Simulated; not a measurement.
# Ir4Sm6Si4, PBE: a self-consistent calculation at fixed positions

Program: an electronic-structure code (development build), plane waves with its own PAW datasets. The cell is strained, with displaced atoms. It was generated, and needn't be a real material.

## Input

Lengths are in Å, energies in eV and positions fractional. Keys for the starting density, mixing and convergence are left out.

```yaml
crystal:
  lattice:
    - [4.006001, 0.004903, 0.008333]
    - [1.996661, -5.169241, 0.006266]
    - [-0.027003, 0.005262, -12.953008]
  atoms:
    - { symbol: Ir, position: [0.796631, 0.374364, 0.746363] }
    - { symbol: Ir, position: [0.204724, 0.627942, 0.247862] }
    - { symbol: Sm, position: [0.522254, 0.970372, 0.749711] }
    - { symbol: Sm, position: [0.495163, 0.022485, 0.244656] }
    - { symbol: Si, position: [0.930899, 0.13605, 0.912182] }
    - { symbol: Si, position: [0.049537, 0.883575, 0.41487] }
    - { symbol: Si, position: [0.048339, 0.878637, 0.088189] }
    - { symbol: Si, position: [0.93684, 0.130447, 0.589323] }
    - { symbol: Ir, position: [0.516368, 0.990573, 0.997922] }
    - { symbol: Ir, position: [0.504067, 0.001811, 0.496325] }
    - { symbol: Sm, position: [0.224977, 0.559635, 0.898392] }
    - { symbol: Sm, position: [0.776532, 0.445743, 0.394458] }
    - { symbol: Sm, position: [0.762988, 0.443075, 0.098057] }
    - { symbol: Sm, position: [0.225968, 0.551198, 0.599188] }
kpoints:
  mp_grid: { grid: [5, 4, 2], shift: [0.5, 0.0, 0.5] }
magnetization:
  spin_polarized: false
scf:
  occupations: { method: fermi_dirac }
  lower_state_search: "off"
hamiltonian:
  pseudopotentials: { kind: paw }
  xc: pbe
basis:
  ecutwfc: 420
```

## Result

- Free energy: -99737.1745 eV per cell, -7124.0839 eV per atom (its zero depends on the PAW datasets)
- Energy extrapolated to zero smearing: -99735.1076 eV per cell
- Valence electrons: 180
- k-points at the start of the run: 20
- Spin: not polarised

Electrons near each atom are the smooth valence density's integral over a sphere (radii in Å: Ir 1.40, Sm 1.40, Si 1.40). The spheres may overlap, only waves up to 11 Å⁻¹ are summed, and the values aren't ionic charges.

| Atom | Electrons |
|---|---|
| Ir 1 | 16.20 |
| Ir 2 | 16.17 |
| Sm 3 | 13.85 |
| Sm 4 | 13.87 |
| Si 5 | 3.90 |
| Si 6 | 3.97 |
| Si 7 | 3.98 |
| Si 8 | 3.93 |
| Ir 9 | 16.27 |
| Ir 10 | 16.28 |
| Sm 11 | 13.86 |
| Sm 12 | 13.86 |
| Sm 13 | 13.88 |
| Sm 14 | 13.87 |

Long-wave Fourier components of the smooth valence density, as its integral over the cell times exp(-iG·r), in electrons:

| h k l | d, Å | Re | Im |
|---|---|---|---|
| 0 0 1 | 12.953 | 0.61 | -0.30 |
| 0 0 2 | 6.476 | -5.52 | -0.56 |
| 0 1 0 | 5.172 | -6.60 | 1.01 |
| 0 1 -1 | 4.804 | -9.10 | 1.76 |
| 0 1 1 | 4.802 | 9.82 | 1.07 |
| 0 0 3 | 4.318 | 0.26 | -0.19 |
| 0 1 -2 | 4.043 | 12.0 | -0.45 |
| 0 1 2 | 4.040 | 10.4 | 0.50 |
| 1 0 0 | 3.739 | -25.4 | 3.12 |
| 1 1 0 | 3.732 | -17.9 | 1.72 |
| 1 0 -1 | 3.595 | 0.58 | 0.45 |
| 1 1 -1 | 3.591 | 0.91 | 0.77 |
| 1 0 1 | 3.589 | -2.45 | 1.62 |
| 1 1 1 | 3.583 | 0.78 | -0.24 |

This state isn't known to be the ground state.
